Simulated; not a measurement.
# Ir2F6Mn2Ge2Mg2, a composed functional: a self-consistent calculation at fixed positions

Program: an electronic-structure code (development build), plane waves with its own PAW datasets. The cell is a stack of two films. It was generated, and needn't be a real material.

## Input

Lengths are in Å, energies in eV and positions fractional. Keys for the starting density, mixing and convergence are left out.

```yaml
crystal:
  lattice:
    - [4.565754, 0.032704, -0.002467]
    - [0.031005, 4.33592, -0.000533]
    - [-0.005409, -0.001233, 9.961827]
  atoms:
    - { symbol: Ir, position: [0.812306, 0.02612, 0.138002] }
    - { symbol: Ir, position: [0.302767, 0.469861, 0.146857] }
    - { symbol: F, position: [0.644495, 0.356961, 0.222666] }
    - { symbol: F, position: [0.753058, 0.837577, 0.373861] }
    - { symbol: F, position: [0.518917, 0.813184, 0.089186] }
    - { symbol: F, position: [0.000474, 0.660037, 0.093178] }
    - { symbol: F, position: [0.299826, 0.68873, 0.380496] }
    - { symbol: F, position: [0.140573, 0.156017, 0.211322] }
    - { symbol: Mn, position: [0.81521, 0.677519, 0.744691] }
    - { symbol: Mn, position: [0.301186, 0.171242, 0.731553] }
    - { symbol: Ge, position: [0.256936, 0.674321, 0.839801] }
    - { symbol: Ge, position: [0.784454, 0.170414, 0.600436] }
    - { symbol: Mg, position: [0.314141, 0.738013, 0.570407] }
    - { symbol: Mg, position: [0.805832, 0.180201, 0.906673] }
kpoints:
  mp_grid: { grid: [4, 4, 2], shift: [0.5, 0.5, 0.0] }
magnetization:
  spin_polarized: false
scf:
  occupations: { method: fermi_dirac }
  lower_state_search: "off"
hamiltonian:
  pseudopotentials: { kind: paw }
  xc:
    exchange: { pbe: { weight: 1.0, kappa: 0.743, mu: 0.1973 } }
    correlation: pbesol
basis:
  ecutwfc: 420
```

## Result

- Free energy: -48870.9373 eV per cell, -3490.7812 eV per atom (its zero depends on the PAW datasets)
- Energy extrapolated to zero smearing: -48870.6982 eV per cell
- Valence electrons: 154
- k-points at the start of the run: 16
- Spin: not polarised

Electrons near each atom are the smooth valence density's integral over a sphere (radii in Å: Ir 1.40, F 0.96, Mn 1.40, Ge 1.40, Mg 1.40). The spheres may overlap, only waves up to 11 Å⁻¹ are summed, and the values aren't ionic charges.

| Atom | Electrons |
|---|---|
| Ir 1 | 17.81 |
| Ir 2 | 18.06 |
| F 3 | 6.97 |
| F 4 | 6.59 |
| F 5 | 7.05 |
| F 6 | 7.11 |
| F 7 | 6.68 |
| F 8 | 7.14 |
| Mn 9 | 14.62 |
| Mn 10 | 14.56 |
| Ge 11 | 13.19 |
| Ge 12 | 12.75 |
| Mg 13 | 9.26 |
| Mg 14 | 9.20 |

Long-wave Fourier components of the smooth valence density, as its integral over the cell times exp(-iG·r), in electrons:

| h k l | d, Å | Re | Im |
|---|---|---|---|
| 0 0 1 | 9.962 | 17.9 | 1.99 |
| 0 0 2 | 4.981 | -30.3 | -33.1 |
| 1 0 0 | 4.565 | 1.71 | 0.35 |
| 0 1 0 | 4.336 | 3.25 | 8.73 |
| 1 0 -1 | 4.152 | 2.74 | -3.14 |
| 1 0 1 | 4.149 | 8.08 | 2.61 |
| 0 1 -1 | 3.976 | -2.94 | -4.58 |
| 0 1 1 | 3.975 | -6.32 | -1.57 |
| 1 0 -2 | 3.367 | -6.09 | 6.90 |
| 1 0 2 | 3.364 | 4.14 | 6.23 |
| 0 0 3 | 3.321 | -24.2 | -16.5 |
| 0 1 -2 | 3.271 | 20.4 | 13.6 |
| 0 1 2 | 3.270 | -9.71 | 2.82 |
| 1 1 0 | 3.167 | 17.5 | 20.2 |

This state isn't known to be the ground state.
